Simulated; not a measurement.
# Sn4Sr2Au2, HSE06: a self-consistent calculation at fixed positions

Program: an electronic-structure code (development build), plane waves with its own PAW datasets. The cell is a known structure type with other elements put in, then strained and with its atoms displaced. It was generated, and needn't be a real material.

## Input

Lengths are in Å, energies in eV and positions fractional. Keys for the starting density, mixing and convergence are left out.

```yaml
crystal:
  lattice:
    - [4.875661, 0.085602, 0.004902]
    - [2.254732, -10.232607, -0.378098]
    - [-0.004849, -0.175968, -4.672517]
  atoms:
    - { symbol: Sn, position: [0.047536, 0.910773, 0.744816] }
    - { symbol: Sn, position: [0.96868, 0.089647, 0.24439] }
    - { symbol: Sr, position: [0.377803, 0.224411, 0.753224] }
    - { symbol: Sr, position: [0.614441, 0.782862, 0.245616] }
    - { symbol: Sn, position: [0.737388, 0.494673, 0.757997] }
    - { symbol: Sn, position: [0.258761, 0.507497, 0.240388] }
    - { symbol: Au, position: [0.171223, 0.649191, 0.752476] }
    - { symbol: Au, position: [0.827564, 0.346125, 0.238455] }
kpoints:
  mp_grid: { grid: [3, 1, 3], shift: [0, 0, 0] }
magnetization:
  spin_polarized: false
scf:
  occupations: { method: gaussian, width: 0.0365 }
hamiltonian:
  pseudopotentials: { kind: paw }
  xc: hse06
basis:
  ecutwfc: 420
```

## Result

The hybrid ran on the mesh above. Its free energy and density were then corrected to a 4×2×4 mesh, by adding the change that a PBE run showed between the two meshes.

- Free energy: -57515.4814 eV per cell, -7189.4352 eV per atom (its zero depends on the PAW datasets)
- Valence electrons: 114
- k-points at the start of the run: 5
- Spin: not polarised

Electrons near each atom are the smooth valence density's integral over a sphere (radii in Å: Sn 1.40, Sr 1.40, Au 1.40). The spheres may overlap, only waves up to 11 Å⁻¹ are summed, and the values aren't ionic charges.

| Atom | Electrons |
|---|---|
| Sn 1 | 12.25 |
| Sn 2 | 12.26 |
| Sr 3 | 7.95 |
| Sr 4 | 7.94 |
| Sn 5 | 12.24 |
| Sn 6 | 12.24 |
| Au 7 | 17.96 |
| Au 8 | 17.96 |

Long-wave Fourier components of the smooth valence density, as its integral over the cell times exp(-iG·r), in electrons:

| h k l | d, Å | Re | Im |
|---|---|---|---|
| 0 1 0 | 10.249 | -21.7 | -0.24 |
| 0 2 0 | 5.125 | 8.46 | -0.02 |
| 1 0 0 | 4.779 | 24.4 | -1.30 |
| 1 1 0 | 4.704 | 25.9 | -0.83 |
| 0 0 1 | 4.663 | 2.88 | 0.05 |
| 0 1 1 | 4.369 | -24.0 | -1.70 |
| 0 1 -1 | 4.130 | 20.0 | -0.37 |
| 1 -1 0 | 4.035 | -7.76 | -0.06 |
| 1 2 0 | 3.903 | -13.1 | -1.72 |
| 0 2 1 | 3.584 | 11.2 | 0.77 |
| 0 3 0 | 3.416 | -0.29 | 1.85 |
| 1 0 -1 | 3.367 | -15.8 | 0.89 |
| 1 1 1 | 3.340 | -16.3 | -0.80 |
| 0 2 -1 | 3.328 | -9.93 | -0.47 |

This state isn't known to be the ground state.
